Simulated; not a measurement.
# Co2MoB4, r2SCAN: a self-consistent calculation at fixed positions

Program: an electronic-structure code (development build), plane waves with its own PAW datasets. The cell is a slab in vacuum. It was generated, and needn't be a real material.

## Input

Lengths are in Å, energies in eV and positions fractional. Keys for the starting density, mixing and convergence are left out.

```yaml
crystal:
  lattice:
    - [2.975626, 0.0, 0.0]
    - [-1.42828, -6.363394, 0.0]
    - [0.0, 0.0, 12.91081]
  atoms:
    - { symbol: Co, position: [0.158473, 0.471061, 0.16791] }
    - { symbol: Co, position: [0.82533, 0.653115, 0.014082] }
    - { symbol: Mo, position: [0.508923, 0.084747, 0.210145] }
    - { symbol: B, position: [0.361034, 0.818496, 0.12093] }
    - { symbol: B, position: [0.648529, 0.289647, 0.08236] }
    - { symbol: B, position: [0.954724, 0.965337, 0.120914] }
    - { symbol: B, position: [0.100219, 0.196296, 0.0897] }
kpoints:
  mp_grid: { grid: [6, 3, 1], shift: [0.0, 0.0, 0.0] }
magnetization:
  spin_polarized: false
scf:
  occupations: { method: fermi_dirac }
  lower_state_search: "off"
hamiltonian:
  pseudopotentials: { kind: paw }
  xc: r2scan
basis:
  ecutwfc: 500
```

## Result

- Free energy: -15847.9798 eV per cell, -2263.9971 eV per atom (its zero depends on the PAW datasets)
- Energy extrapolated to zero smearing: -15847.8521 eV per cell
- Valence electrons: 60
- k-points at the start of the run: 10
- Spin: not polarised

Electrons near each atom are the smooth valence density's integral over a sphere (radii in Å: Co 1.39, Mo 1.40, B 1.15). The spheres may overlap, only waves up to 11 Å⁻¹ are summed, and the values aren't ionic charges.

| Atom | Electrons |
|---|---|
| Co 1 | 16.70 |
| Co 2 | 16.27 |
| Mo 3 | 13.26 |
| B 4 | 3.13 |
| B 5 | 3.39 |
| B 6 | 3.82 |
| B 7 | 3.87 |

Long-wave Fourier components of the smooth valence density, as its integral over the cell times exp(-iG·r), in electrons:

| h k l | d, Å | Re | Im |
|---|---|---|---|
| 0 0 1 | 12.911 | 37.3 | -36.0 |
| 0 0 2 | 6.455 | -0.49 | -31.9 |
| 0 1 0 | 6.363 | -10.4 | 1.91 |
| 0 1 1 | 5.708 | -18.5 | 9.63 |
| 0 1 -1 | 5.708 | -3.62 | 5.74 |
| 0 1 2 | 4.532 | -12.5 | 22.3 |
| 0 1 -2 | 4.532 | -4.65 | 9.76 |
| 0 0 3 | 4.304 | -10.6 | -3.42 |
| 0 1 3 | 3.565 | 3.26 | 20.9 |
| 0 1 -3 | 3.565 | -5.88 | 9.81 |
| 0 0 4 | 3.228 | 5.62 | 11.2 |
| 0 2 0 | 3.182 | 9.33 | -13.0 |
| 0 2 1 | 3.089 | -2.08 | -23.1 |
| 0 2 -1 | 3.089 | 3.35 | 2.28 |

This state isn't known to be the ground state.
